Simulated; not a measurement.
# Ba2Zn2C2F2, PBE: a self-consistent calculation at fixed positions

Program: an electronic-structure code (development build), plane waves with its own PAW datasets. The cell is a known structure type with other elements put in, then strained and with its atoms displaced. It was generated, and needn't be a real material.

## Input

Lengths are in Å, energies in eV and positions fractional. Keys for the starting density, mixing and convergence are left out.

```yaml
crystal:
  lattice:
    - [4.057612, 0.026285, -0.002175]
    - [0.026285, 3.975031, 0.043039]
    - [-0.00495, 0.097933, 9.049498]
  atoms:
    - { symbol: Ba, position: [0.248843, 0.24641, 0.347556] }
    - { symbol: Ba, position: [0.756608, 0.736837, 0.686112] }
    - { symbol: Zn, position: [0.253686, 0.755594, 0.002601] }
    - { symbol: Zn, position: [0.76781, 0.264468, 0.984383] }
    - { symbol: C, position: [0.741087, 0.761484, 0.148968] }
    - { symbol: C, position: [0.250524, 0.255635, 0.850973] }
    - { symbol: F, position: [0.268061, 0.756031, 0.49483] }
    - { symbol: F, position: [0.730502, 0.279234, 0.498713] }
kpoints:
  mp_grid: { grid: [5, 5, 2], shift: [0.5, 0.5, 0.5] }
magnetization:
  spin_polarized: false
scf:
  occupations: { method: fermi_dirac }
  lower_state_search: "off"
hamiltonian:
  pseudopotentials: { kind: paw }
  xc: pbe
basis:
  ecutwfc: 420
```

## Result

- Free energy: -20656.3633 eV per cell, -2582.0454 eV per atom (its zero depends on the PAW datasets)
- Energy extrapolated to zero smearing: -20656.2943 eV per cell
- Valence electrons: 66
- k-points at the start of the run: 25
- Spin: not polarised

Electrons near each atom are the smooth valence density's integral over a sphere (radii in Å: Ba 1.40, Zn 1.40, C 1.06, F 0.96). The spheres may overlap, only waves up to 11 Å⁻¹ are summed, and the values aren't ionic charges.

| Atom | Electrons |
|---|---|
| Ba 1 | 7.48 |
| Ba 2 | 7.39 |
| Zn 3 | 11.13 |
| Zn 4 | 11.14 |
| C 5 | 3.24 |
| C 6 | 3.33 |
| F 7 | 6.76 |
| F 8 | 6.75 |

Long-wave Fourier components of the smooth valence density, as its integral over the cell times exp(-iG·r), in electrons:

| h k l | d, Å | Re | Im |
|---|---|---|---|
| 0 0 1 | 9.048 | 5.30 | 1.53 |
| 0 0 2 | 4.524 | 24.4 | 3.53 |
| 1 0 0 | 4.057 | -0.53 | -0.14 |
| 0 1 0 | 3.974 | -1.64 | 0.06 |
| 1 0 -1 | 3.704 | 6.92 | 0.38 |
| 1 0 1 | 3.700 | -2.81 | 1.19 |
| 0 1 1 | 3.668 | -1.87 | 0.09 |
| 0 1 -1 | 3.610 | 2.79 | 1.61 |
| 1 0 -2 | 3.022 | -9.29 | -1.59 |
| 1 0 2 | 3.019 | 7.98 | -1.21 |
| 0 1 2 | 3.018 | 10.8 | -1.06 |
| 0 0 3 | 3.016 | 7.54 | -0.79 |
| 0 1 -2 | 2.954 | -12.6 | -0.75 |
| 1 1 0 | 2.858 | 16.2 | -3.37 |

This state isn't known to be the ground state.
